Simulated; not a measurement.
# Y2Se5Ag2Ba2, r2SCAN: a self-consistent calculation at fixed positions

Program: an electronic-structure code (development build), plane waves with its own PAW datasets. The cell is a crystal's, with a point defect. It was generated, and needn't be a real material.

## Input

Lengths are in Å, energies in eV and positions fractional. Keys for the starting density, mixing and convergence are left out.

```yaml
crystal:
  lattice:
    - [4.180123, 0.057091, -0.050013]
    - [1.995583, -7.027336, -0.124069]
    - [0.125486, -0.150197, -10.845609]
  atoms:
    - { symbol: "Y", position: [0.932127, 0.04752, 0.009312] }
    - { symbol: "Y", position: [0.955229, 0.002123, 0.51349] }
    - { symbol: Se, position: [0.598621, 0.766084, 0.962165] }
    - { symbol: Se, position: [0.410143, 0.312039, 0.465355] }
    - { symbol: Se, position: [0.752511, 0.703081, 0.512273] }
    - { symbol: Ag, position: [0.506408, 0.9431, 0.752062] }
    - { symbol: Ag, position: [0.537341, 0.031252, 0.23271] }
    - { symbol: Se, position: [0.06298, 0.845807, 0.213017] }
    - { symbol: Se, position: [0.927774, 0.162317, 0.755592] }
    - { symbol: Ba, position: [0.253122, 0.527042, 0.751576] }
    - { symbol: Ba, position: [0.765081, 0.533806, 0.254502] }
kpoints:
  mp_grid: { grid: [5, 3, 2], shift: [0.0, 0.5, 0.0] }
magnetization:
  spin_polarized: false
scf:
  occupations: { method: methfessel_paxton, width: 0.0916 }
  lower_state_search: "off"
hamiltonian:
  pseudopotentials: { kind: paw }
  xc: r2scan
basis:
  ecutwfc: 500
```

## Result

- Free energy: -62261.0999 eV per cell, -5660.1000 eV per atom (its zero depends on the PAW datasets)
- Energy extrapolated to zero smearing: -62261.1005 eV per cell
- Valence electrons: 160
- k-points at the start of the run: 16
- Spin: not polarised

Electrons near each atom are the smooth valence density's integral over a sphere (radii in Å: Y 1.40, Se 1.40, Ag 1.40, Ba 1.40). The spheres may overlap, only waves up to 11 Å⁻¹ are summed, and the values aren't ionic charges.

| Atom | Electrons |
|---|---|
| Y 1 | 8.82 |
| Y 2 | 8.80 |
| Se 3 | 15.12 |
| Se 4 | 15.03 |
| Se 5 | 15.14 |
| Ag 6 | 18.15 |
| Ag 7 | 18.23 |
| Se 8 | 15.45 |
| Se 9 | 15.22 |
| Ba 10 | 7.31 |
| Ba 11 | 7.38 |

Long-wave Fourier components of the smooth valence density, as its integral over the cell times exp(-iG·r), in electrons:

| h k l | d, Å | Re | Im |
|---|---|---|---|
| 0 0 1 | 10.840 | -9.34 | 2.16 |
| 0 1 0 | 7.052 | 43.8 | 17.6 |
| 0 1 1 | 5.989 | 22.4 | 13.2 |
| 0 1 -1 | 5.836 | 7.58 | 12.4 |
| 0 0 2 | 5.420 | -17.1 | -0.23 |
| 0 1 2 | 4.357 | -19.5 | -1.43 |
| 0 1 -2 | 4.240 | -30.3 | 16.8 |
| 1 0 0 | 4.036 | -14.2 | 22.9 |
| 1 1 0 | 3.976 | -16.6 | 4.17 |
| 1 0 1 | 3.802 | -0.66 | 0.22 |
| 1 1 1 | 3.771 | 27.1 | -16.6 |
| 1 0 -1 | 3.764 | 3.10 | 1.95 |
| 1 1 -1 | 3.696 | -12.2 | -16.0 |
| 0 0 3 | 3.613 | -26.4 | 0.32 |

This state isn't known to be the ground state.
